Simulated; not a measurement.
# Sb2FeDy5, PBE: a self-consistent calculation at fixed positions

Program: an electronic-structure code (development build), plane waves with its own PAW datasets. The cell is a crystal's, with a point defect. It was generated, and needn't be a real material.

## Input

Lengths are in Å, energies in eV and positions fractional. Keys for the starting density, mixing and convergence are left out.

```yaml
crystal:
  lattice:
    - [4.184683, 7.269434, -0.007816]
    - [-4.124078, 7.234444, -0.057895]
    - [0.025544, -0.019351, 4.153373]
  atoms:
    - { symbol: Sb, position: [0.333899, 0.335593, 0.007306] }
    - { symbol: Sb, position: [0.66914, 0.667364, 0.007749] }
    - { symbol: Fe, position: [0.990252, 0.002424, 0.51056] }
    - { symbol: Dy, position: [0.40178, 0.999828, 0.478902] }
    - { symbol: Dy, position: [0.997875, 0.602617, 0.49218] }
    - { symbol: Dy, position: [0.260678, 0.757962, 0.998173] }
    - { symbol: Dy, position: [0.754138, 0.002228, 0.998594] }
    - { symbol: Dy, position: [0.008254, 0.229641, 0.976549] }
kpoints:
  mp_grid: { grid: [3, 3, 4], shift: [0.0, 0.0, 0.5] }
magnetization:
  spin_polarized: false
scf:
  occupations: { method: fermi_dirac }
  lower_state_search: "off"
hamiltonian:
  pseudopotentials: { kind: paw }
  xc: pbe
basis:
  ecutwfc: 420
```

## Result

- Free energy: -70461.4052 eV per cell, -8807.6757 eV per atom (its zero depends on the PAW datasets)
- Energy extrapolated to zero smearing: -70459.4898 eV per cell
- Valence electrons: 146
- k-points at the start of the run: 18
- Spin: not polarised

Electrons near each atom are the smooth valence density's integral over a sphere (radii in Å: Sb 1.40, Fe 1.40, Dy 1.40). The spheres may overlap, only waves up to 11 Å⁻¹ are summed, and the values aren't ionic charges.

| Atom | Electrons |
|---|---|
| Sb 1 | 13.18 |
| Sb 2 | 13.21 |
| Fe 3 | 15.50 |
| Dy 4 | 17.88 |
| Dy 5 | 17.86 |
| Dy 6 | 17.90 |
| Dy 7 | 17.92 |
| Dy 8 | 17.93 |

Long-wave Fourier components of the smooth valence density, as its integral over the cell times exp(-iG·r), in electrons:

| h k l | d, Å | Re | Im |
|---|---|---|---|
| 1 1 0 | 7.252 | -7.77 | -0.94 |
| 1 0 0 | 7.236 | 22.3 | -10.1 |
| 0 1 0 | 7.183 | 26.4 | 10.7 |
| 2 1 0 | 4.194 | 10.6 | -5.18 |
| 1 2 0 | 4.163 | 16.2 | 3.45 |
| 1 -1 0 | 4.154 | -0.92 | 13.2 |
| 0 0 1 | 4.153 | 24.2 | -0.39 |
| 2 2 0 | 3.626 | -3.05 | -2.93 |
| 0 1 -1 | 3.619 | -11.3 | -8.58 |
| 1 1 -1 | 3.618 | 14.5 | -5.87 |
| 2 0 0 | 3.618 | 6.86 | 16.5 |
| 1 0 1 | 3.611 | -12.9 | 10.8 |
| 1 0 -1 | 3.592 | -10.9 | 2.26 |
| 0 2 0 | 3.591 | 7.07 | -16.2 |

This state isn't known to be the ground state.
